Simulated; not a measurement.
# Ge3Y3Hg3, r2SCAN: a self-consistent calculation at fixed positions

Program: an electronic-structure code (development build), plane waves with its own PAW datasets. The cell is a known structure type with other elements put in, then strained and with its atoms displaced. It was generated, and needn't be a real material.

## Input

Lengths are in Å, energies in eV and positions fractional. Keys for the starting density, mixing and convergence are left out.

```yaml
crystal:
  lattice:
    - [7.247538, 0.042455, -0.256312]
    - [-3.587002, 6.274472, 0.261116]
    - [-0.150416, 0.090099, 4.4872]
  atoms:
    - { symbol: Ge, position: [0.995247, 0.013537, 0.962032] }
    - { symbol: "Y", position: [0.608254, 0.033243, 0.053801] }
    - { symbol: "Y", position: [0.395541, 0.403999, 0.073839] }
    - { symbol: "Y", position: [0.021732, 0.600427, 0.070289] }
    - { symbol: Ge, position: [0.272216, 0.620209, 0.480777] }
    - { symbol: Ge, position: [0.67345, 0.382828, 0.426812] }
    - { symbol: Hg, position: [0.235689, 0.978977, 0.521746] }
    - { symbol: Hg, position: [0.715799, 0.771138, 0.483794] }
    - { symbol: Hg, position: [0.988704, 0.194258, 0.563513] }
kpoints:
  mp_grid: { grid: [3, 3, 4], shift: [0.0, 0.5, 0.5] }
magnetization:
  spin_polarized: false
scf:
  occupations: { method: fermi_dirac }
  lower_state_search: "off"
hamiltonian:
  pseudopotentials: { kind: paw }
  xc: r2scan
basis:
  ecutwfc: 500
```

## Result

- Free energy: -65972.1035 eV per cell, -7330.2337 eV per atom (its zero depends on the PAW datasets)
- Energy extrapolated to zero smearing: -65972.0248 eV per cell
- Valence electrons: 135
- k-points at the start of the run: 18
- Spin: not polarised

Electrons near each atom are the smooth valence density's integral over a sphere (radii in Å: Ge 1.40, Y 1.40, Hg 1.40). The spheres may overlap, only waves up to 11 Å⁻¹ are summed, and the values aren't ionic charges.

| Atom | Electrons |
|---|---|
| Ge 1 | 13.47 |
| Y 2 | 8.78 |
| Y 3 | 8.95 |
| Y 4 | 8.99 |
| Ge 5 | 13.16 |
| Ge 6 | 13.12 |
| Hg 7 | 18.70 |
| Hg 8 | 18.76 |
| Hg 9 | 19.01 |

Long-wave Fourier components of the smooth valence density, as its integral over the cell times exp(-iG·r), in electrons:

| h k l | d, Å | Re | Im |
|---|---|---|---|
| 1 0 0 | 6.309 | 15.4 | -1.09 |
| 0 1 0 | 6.291 | 14.1 | 0.73 |
| 1 -1 0 | 6.235 | 16.0 | 5.15 |
| 0 0 1 | 4.476 | -36.7 | -6.29 |
| 1 -1 -1 | 3.783 | 4.69 | -7.42 |
| 0 1 1 | 3.721 | 5.14 | 6.89 |
| 1 0 -1 | 3.720 | -3.67 | -11.3 |
| 1 1 0 | 3.650 | 17.4 | -10.4 |
| 2 -1 0 | 3.617 | 3.41 | 22.2 |
| 1 -2 0 | 3.607 | 14.0 | -1.82 |
| 1 0 1 | 3.585 | 6.65 | 13.2 |
| 0 1 -1 | 3.577 | -2.44 | -19.4 |
| 1 -1 1 | 3.505 | -8.74 | 4.65 |
| 2 0 0 | 3.155 | -9.49 | -12.3 |

This state isn't known to be the ground state.
